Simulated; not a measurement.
# Fe3O9Ba3, PBE: a self-consistent calculation at fixed positions

Program: an electronic-structure code (development build), plane waves with its own PAW datasets. The cell is a slab in vacuum. It was generated, and needn't be a real material.

## Input

Lengths are in Å, energies in eV and positions fractional. Keys for the starting density, mixing and convergence are left out.

```yaml
crystal:
  lattice:
    - [3.968514, 0.0, 0.0]
    - [-0.055282, -4.056348, 0.0]
    - [0.0, 0.0, 27.00772015]
  atoms:
    - { symbol: Fe, position: [0.507579, 0.487214, 0.31988603] }
    - { symbol: Fe, position: [0.529402, 0.514342, 0.46284286] }
    - { symbol: Fe, position: [0.575572, 0.499899, 0.61352425] }
    - { symbol: O, position: [0.007116, 0.498486, 0.31472483] }
    - { symbol: O, position: [0.060043, 0.516864, 0.46654378] }
    - { symbol: O, position: [0.084297, 0.522789, 0.61420342] }
    - { symbol: O, position: [0.538511, 0.519933, 0.39311717] }
    - { symbol: O, position: [0.566182, 0.530052, 0.53401197] }
    - { symbol: O, position: [0.605059, 0.519286, 0.68527518] }
    - { symbol: O, position: [0.499867, 0.982691, 0.31573054] }
    - { symbol: O, position: [0.552333, 0.995865, 0.46263512] }
    - { symbol: O, position: [0.623046, 0.035915, 0.61399415] }
    - { symbol: Ba, position: [0.029687, 0.988788, 0.38780649] }
    - { symbol: Ba, position: [0.078495, 0.986397, 0.53610696] }
    - { symbol: Ba, position: [0.131925, 0.00187, 0.68362709] }
kpoints:
  mp_grid: { grid: [5, 5, 1], shift: [0.5, 0.5, 0.0] }
magnetization:
  spin_polarized: false
scf:
  occupations: { method: methfessel_paxton, width: 0.0101 }
  lower_state_search: "off"
hamiltonian:
  pseudopotentials: { kind: paw }
  xc: pbe
efield:
  axis: 3
  dipole_correction: true
basis:
  ecutwfc: 420
```

## Result

- Free energy: -36397.7056 eV per cell, -2426.5137 eV per atom (its zero depends on the PAW datasets)
- Energy extrapolated to zero smearing: -36397.7054 eV per cell
- Valence electrons: 132
- k-points at the start of the run: 13
- Spin: not polarised

Electrons near each atom are the smooth valence density's integral over a sphere (radii in Å: Fe 1.40, O 0.95, Ba 1.40). The spheres may overlap, only waves up to 11 Å⁻¹ are summed, and the values aren't ionic charges.

| Atom | Electrons |
|---|---|
| Fe 1 | 15.77 |
| Fe 2 | 16.43 |
| Fe 3 | 16.13 |
| O 4 | 5.50 |
| O 5 | 5.60 |
| O 6 | 5.59 |
| O 7 | 5.62 |
| O 8 | 5.58 |
| O 9 | 5.56 |
| O 10 | 5.49 |
| O 11 | 5.59 |
| O 12 | 5.60 |
| Ba 13 | 7.42 |
| Ba 14 | 7.42 |
| Ba 15 | 7.40 |

Long-wave Fourier components of the smooth valence density, as its integral over the cell times exp(-iG·r), in electrons:

| h k l | d, Å | Re | Im |
|---|---|---|---|
| 0 0 1 | 27.008 | -93.7 | -5.56 |
| 0 0 2 | 13.504 | 16.8 | 2.68 |
| 0 0 3 | 9.003 | 28.9 | 4.92 |
| 0 0 4 | 6.752 | -17.7 | -4.25 |
| 0 0 5 | 5.402 | -13.7 | -11.2 |
| 0 0 6 | 4.501 | 20.4 | 31.1 |
| 0 1 0 | 4.056 | -37.9 | 3.92 |
| 0 1 1 | 4.011 | 27.3 | 2.06 |
| 0 1 -1 | 4.011 | 27.2 | -9.32 |
| 1 0 0 | 3.968 | -36.5 | 8.56 |
| 1 0 1 | 3.926 | 23.2 | -0.24 |
| 1 0 -1 | 3.926 | 28.9 | -13.6 |
| 0 1 2 | 3.885 | -6.02 | 0.40 |
| 0 1 -2 | 3.885 | -4.45 | 5.49 |

This state isn't known to be the ground state.
